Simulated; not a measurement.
# P4Si2Mg2, r2SCAN: a self-consistent calculation at fixed positions

Program: an electronic-structure code (development build), plane waves with its own PAW datasets. The cell is strained, with displaced atoms. It was generated, and needn't be a real material.

## Input

Lengths are in Å, energies in eV and positions fractional. Keys for the starting density, mixing and convergence are left out.

```yaml
crystal:
  lattice:
    - [0.052756, 5.997933, -0.023305]
    - [5.923756, 0.052756, -0.020887]
    - [3.006663, 3.045882, -4.959215]
  atoms:
    - { symbol: P, position: [0.663184, 0.123521, 0.252995] }
    - { symbol: P, position: [0.857561, 0.907566, 0.769118] }
    - { symbol: P, position: [0.068314, 0.630112, 0.245789] }
    - { symbol: P, position: [0.363938, 0.330606, 0.753425] }
    - { symbol: Si, position: [0.005432, 0.991916, 0.001296] }
    - { symbol: Si, position: [0.743255, 0.242889, 0.511941] }
    - { symbol: Mg, position: [0.228262, 0.732126, 0.497604] }
    - { symbol: Mg, position: [0.510336, 0.50655, 0.988733] }
kpoints:
  mp_grid: { grid: [4, 4, 4], shift: [0.5, 0.0, 0.5] }
magnetization:
  spin_polarized: false
scf:
  occupations: { method: fermi_dirac }
  lower_state_search: "off"
hamiltonian:
  pseudopotentials: { kind: paw }
  xc: r2scan
basis:
  ecutwfc: 500
```

## Result

- Free energy: -8171.3809 eV per cell, -1021.4226 eV per atom (its zero depends on the PAW datasets)
- Energy extrapolated to zero smearing: -8171.3808 eV per cell
- Valence electrons: 48
- k-points at the start of the run: 32
- Spin: not polarised

Electrons near each atom are the smooth valence density's integral over a sphere (radii in Å: P 1.39, Si 1.40, Mg 1.40). The spheres may overlap, only waves up to 11 Å⁻¹ are summed, and the values aren't ionic charges.

| Atom | Electrons |
|---|---|
| P 1 | 4.59 |
| P 2 | 4.69 |
| P 3 | 4.77 |
| P 4 | 4.70 |
| Si 5 | 3.66 |
| Si 6 | 3.51 |
| Mg 7 | 8.89 |
| Mg 8 | 8.92 |

Long-wave Fourier components of the smooth valence density, as the integral over the cell of the density times exp(-iG·r), in electrons:

| h k l | d, Å | Re | Im |
|---|---|---|---|
| 1 0 1 | 5.144 | -5.52 | 4.43 |
| 1 0 0 | 5.108 | -3.68 | -3.82 |
| 0 1 1 | 5.095 | -3.40 | -4.70 |
| 0 1 0 | 5.063 | -5.50 | 5.41 |
| 0 0 1 | 4.937 | 0.52 | 0.57 |
| 1 1 1 | 4.252 | 0.23 | -2.45 |
| 1 -1 0 | 4.177 | 0.10 | -0.64 |
| 1 1 2 | 3.239 | 16.9 | -6.04 |
| 1 1 0 | 3.205 | 15.9 | 9.32 |
| 1 -1 1 | 3.190 | 16.6 | 8.45 |
| 1 -1 -1 | 3.188 | 17.5 | -8.55 |
| 2 0 1 | 2.998 | 9.15 | 0.73 |
| 0 2 1 | 2.962 | 9.12 | 1.75 |
| 1 0 2 | 2.895 | -5.84 | -7.29 |

This state isn't known to be the ground state.
